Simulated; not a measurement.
# Ce2Co3In2, PBE: a self-consistent calculation at fixed positions

Program: an electronic-structure code (development build), plane waves with its own PAW datasets. The cell is a crystal's, with a point defect. It was generated, and needn't be a real material.

## Input

Lengths are in Å, energies in eV and positions fractional. Keys for the starting density, mixing and convergence are left out.

```yaml
crystal:
  lattice:
    - [-3.224668, 6.664982, 3.329751]
    - [3.101653, 0.020671, 3.165394]
    - [3.054256, 3.21325, 0.068069]
  atoms:
    - { symbol: Ce, position: [0.991856, 0.034329, 0.968545] }
    - { symbol: Ce, position: [0.47716, 0.471826, 0.049108] }
    - { symbol: Co, position: [0.105593, 0.3603, 0.250242] }
    - { symbol: Co, position: [0.387011, 0.137714, 0.780481] }
    - { symbol: Co, position: [0.870856, 0.604107, 0.725713] }
    - { symbol: In, position: [0.253638, 0.753327, 0.523331] }
    - { symbol: In, position: [0.747644, 0.248321, 0.509343] }
kpoints:
  mp_grid: { grid: [3, 5, 5], shift: [0.0, 0.0, 0.5] }
magnetization:
  spin_polarized: true
scf:
  occupations: { method: fermi_dirac }
hamiltonian:
  pseudopotentials: { kind: paw }
  xc: pbe
basis:
  ecutwfc: 420
```

## Result

- Free energy: -39725.9234 eV per cell, -5675.1319 eV per atom (its zero depends on the PAW datasets)
- Energy extrapolated to zero smearing: -39725.7974 eV per cell
- Valence electrons: 101
- k-points at the start of the run: 38
- Spin: collinear, with every site's spin moment under 0.01 μB

Electrons near each atom are the smooth valence density's integral over a sphere (radii in Å: Ce 1.40, Co 1.39, In 1.40). The spheres may overlap, only waves up to 11 Å⁻¹ are summed, and the values aren't ionic charges.

| Atom | Electrons |
|---|---|
| Ce 1 | 9.71 |
| Ce 2 | 9.61 |
| Co 3 | 16.83 |
| Co 4 | 16.87 |
| Co 5 | 16.80 |
| In 6 | 11.77 |
| In 7 | 11.68 |

Long-wave Fourier components of the smooth valence density, as its integral over the cell times exp(-iG·r), in electrons:

| h k l | d, Å | Re | Im |
|---|---|---|---|
| 1 0 0 | 7.551 | 11.2 | -9.68 |
| 1 0 1 | 3.823 | -12.2 | -12.7 |
| 0 1 0 | 3.787 | -10.7 | -15.5 |
| 2 0 0 | 3.776 | -0.80 | 16.9 |
| 0 1 1 | 3.749 | -6.26 | 4.39 |
| 1 1 1 | 3.680 | -8.61 | -10.4 |
| 1 -1 0 | 3.652 | -7.42 | -12.4 |
| 0 0 1 | 3.580 | -5.26 | 14.5 |
| 2 0 1 | 3.264 | -11.8 | -1.73 |
| 1 1 0 | 3.170 | -12.8 | -2.20 |
| 1 -1 -1 | 3.107 | -13.0 | 3.67 |
| 2 1 1 | 2.994 | 14.0 | 17.2 |
| 2 -1 0 | 2.945 | 7.52 | 10.9 |
| 1 0 -1 | 2.855 | 5.53 | 5.17 |

This state isn't known to be the ground state. An open f shell has many self-consistent states, and a run often ends in a higher one.
